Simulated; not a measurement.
# Zr4O4S4, r2SCAN: a self-consistent calculation at fixed positions

Program: an electronic-structure code (development build), plane waves with its own PAW datasets. The cell is strained, with displaced atoms. It was generated, and needn't be a real material.

## Input

Lengths are in Å, energies in eV and positions fractional. Keys for the starting density, mixing and convergence are left out.

```yaml
crystal:
  lattice:
    - [5.794313, -0.072069, 0.040165]
    - [-0.072069, 5.697477, -0.004097]
    - [0.040165, -0.004097, 5.595929]
  atoms:
    - { symbol: Zr, position: [0.295128, 0.319369, 0.291525] }
    - { symbol: Zr, position: [0.194359, 0.658917, 0.810238] }
    - { symbol: Zr, position: [0.782272, 0.227411, 0.707019] }
    - { symbol: Zr, position: [0.663601, 0.790719, 0.159166] }
    - { symbol: O, position: [0.939861, 0.940388, 0.872187] }
    - { symbol: O, position: [0.597188, 0.059051, 0.459705] }
    - { symbol: O, position: [0.43367, 0.569656, 0.090756] }
    - { symbol: O, position: [0.022967, 0.42907, 0.593022] }
    - { symbol: S, position: [0.581002, 0.59668, 0.602098] }
    - { symbol: S, position: [0.896369, 0.422055, 0.064906] }
    - { symbol: S, position: [0.102296, 0.944658, 0.400784] }
    - { symbol: S, position: [0.405411, 0.130102, 0.957264] }
kpoints:
  mp_grid: { grid: [3, 3, 3], shift: [0.5, 0.0, 0.0] }
magnetization:
  spin_polarized: false
scf:
  occupations: { method: fermi_dirac }
  lower_state_search: "off"
hamiltonian:
  pseudopotentials: { kind: paw }
  xc: r2scan
basis:
  ecutwfc: 500
```

## Result

- Free energy: -22695.1392 eV per cell, -1891.2616 eV per atom (its zero depends on the PAW datasets)
- Energy extrapolated to zero smearing: -22695.1391 eV per cell
- Valence electrons: 96
- k-points at the start of the run: 14
- Spin: not polarised

Electrons near each atom are the smooth valence density's integral over a sphere (radii in Å: Zr 1.40, O 0.95, S 1.32). The spheres may overlap, only waves up to 11 Å⁻¹ are summed, and the values aren't ionic charges.

| Atom | Electrons |
|---|---|
| Zr 1 | 10.25 |
| Zr 2 | 10.03 |
| Zr 3 | 10.62 |
| Zr 4 | 10.16 |
| O 5 | 5.69 |
| O 6 | 5.71 |
| O 7 | 5.96 |
| O 8 | 5.86 |
| S 9 | 5.54 |
| S 10 | 5.65 |
| S 11 | 5.42 |
| S 12 | 5.64 |

Long-wave Fourier components of the smooth valence density, as the integral over the cell of the density times exp(-iG·r), in electrons:

| h k l | d, Å | Re | Im |
|---|---|---|---|
| 1 0 0 | 5.793 | -1.76 | 1.34 |
| 0 1 0 | 5.696 | -5.19 | -2.34 |
| 0 0 1 | 5.596 | 3.23 | 2.94 |
| 1 -1 0 | 4.113 | -1.01 | 11.5 |
| 1 0 1 | 4.053 | -6.44 | 11.8 |
| 1 1 0 | 4.011 | 0.39 | 7.39 |
| 1 0 -1 | 3.996 | 2.78 | -14.7 |
| 0 1 -1 | 3.994 | -3.28 | 10.8 |
| 0 1 1 | 3.989 | -1.43 | 8.53 |
| 1 -1 1 | 3.332 | 7.65 | -18.9 |
| 1 -1 -1 | 3.297 | 5.72 | 19.2 |
| 1 1 1 | 3.274 | 0.17 | 17.0 |
| 1 1 -1 | 3.247 | 5.40 | -15.9 |
| 2 0 0 | 2.896 | -1.01 | -2.11 |

This state isn't known to be the ground state.
